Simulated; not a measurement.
# B2Be4O6F2, PBE: a self-consistent calculation at fixed positions

Program: an electronic-structure code (development build), plane waves with its own PAW datasets. The cell is a slab in vacuum. It was generated, and needn't be a real material.

## Input

Lengths are in Å, energies in eV and positions fractional. Keys for the starting density, mixing and convergence are left out.

```yaml
crystal:
  lattice:
    - [8.707073, 0.0, 0.0]
    - [0.025743, 4.50878, 0.0]
    - [0.0, 0.0, 12.090955]
  atoms:
    - { symbol: B, position: [0.228035, 0.67038, 0.048786] }
    - { symbol: B, position: [0.73108, 0.177788, 0.048811] }
    - { symbol: Be, position: [0.238875, 0.159343, 0.163973] }
    - { symbol: Be, position: [0.090661, 0.658058, 0.243252] }
    - { symbol: Be, position: [0.585725, 0.166501, 0.241734] }
    - { symbol: Be, position: [0.74701, 0.670165, 0.164519] }
    - { symbol: O, position: [0.228892, 0.977704, 0.049108] }
    - { symbol: O, position: [0.192189, 0.51258, 0.142753] }
    - { symbol: O, position: [0.139085, 0.998799, 0.258769] }
    - { symbol: O, position: [0.731754, 0.863945, 0.052593] }
    - { symbol: O, position: [0.641452, 0.81413, 0.259807] }
    - { symbol: O, position: [0.691449, 0.316917, 0.141449] }
    - { symbol: F, position: [0.416675, 0.156097, 0.200995] }
    - { symbol: F, position: [0.911162, 0.668366, 0.200272] }
kpoints:
  mp_grid: { grid: [2, 4, 1], shift: [0.5, 0.5, 0.0] }
magnetization:
  spin_polarized: false
scf:
  occupations: { method: fermi_dirac }
  lower_state_search: "off"
hamiltonian:
  pseudopotentials: { kind: paw }
  xc: pbe
basis:
  ecutwfc: 420
```

## Result

- Free energy: -5708.9757 eV per cell, -407.7840 eV per atom (its zero depends on the PAW datasets)
- Energy extrapolated to zero smearing: -5708.9139 eV per cell
- Valence electrons: 64
- k-points at the start of the run: 4
- Spin: not polarised

Electrons near each atom are the smooth valence density's integral over a sphere (radii in Å: B 1.15, Be 1.31, O 0.95, F 0.96). The spheres may overlap, only waves up to 11 Å⁻¹ are summed, and the values aren't ionic charges.

| Atom | Electrons |
|---|---|
| B 1 | 4.04 |
| B 2 | 4.15 |
| Be 3 | 4.51 |
| Be 4 | 3.44 |
| Be 5 | 3.53 |
| Be 6 | 5.05 |
| O 7 | 5.79 |
| O 8 | 5.92 |
| O 9 | 5.68 |
| O 10 | 5.77 |
| O 11 | 5.64 |
| O 12 | 5.95 |
| F 13 | 6.80 |
| F 14 | 6.81 |

Long-wave Fourier components of the smooth valence density, as the integral over the cell of the density times exp(-iG·r), in electrons:

| h k l | d, Å | Re | Im |
|---|---|---|---|
| 0 0 1 | 12.091 | 29.4 | -46.4 |
| 1 0 0 | 8.707 | 0.13 | 0.26 |
| 1 0 1 | 7.066 | 0.45 | 0.07 |
| 1 0 -1 | 7.066 | -0.15 | 0.09 |
| 0 0 2 | 6.045 | -15.8 | -29.4 |
| 1 0 2 | 4.966 | 0.44 | -0.25 |
| 1 0 -2 | 4.966 | -0.17 | -0.11 |
| 0 1 0 | 4.509 | 9.91 | 6.00 |
| 2 0 0 | 4.354 | -18.8 | -11.7 |
| 0 1 1 | 4.225 | 6.91 | -3.60 |
| 0 1 -1 | 4.225 | -0.13 | 6.65 |
| 2 0 1 | 4.096 | -24.2 | 3.57 |
| 2 0 -1 | 4.096 | -8.41 | -11.3 |
| 0 0 3 | 4.030 | -11.6 | 3.50 |

This state isn't known to be the ground state.
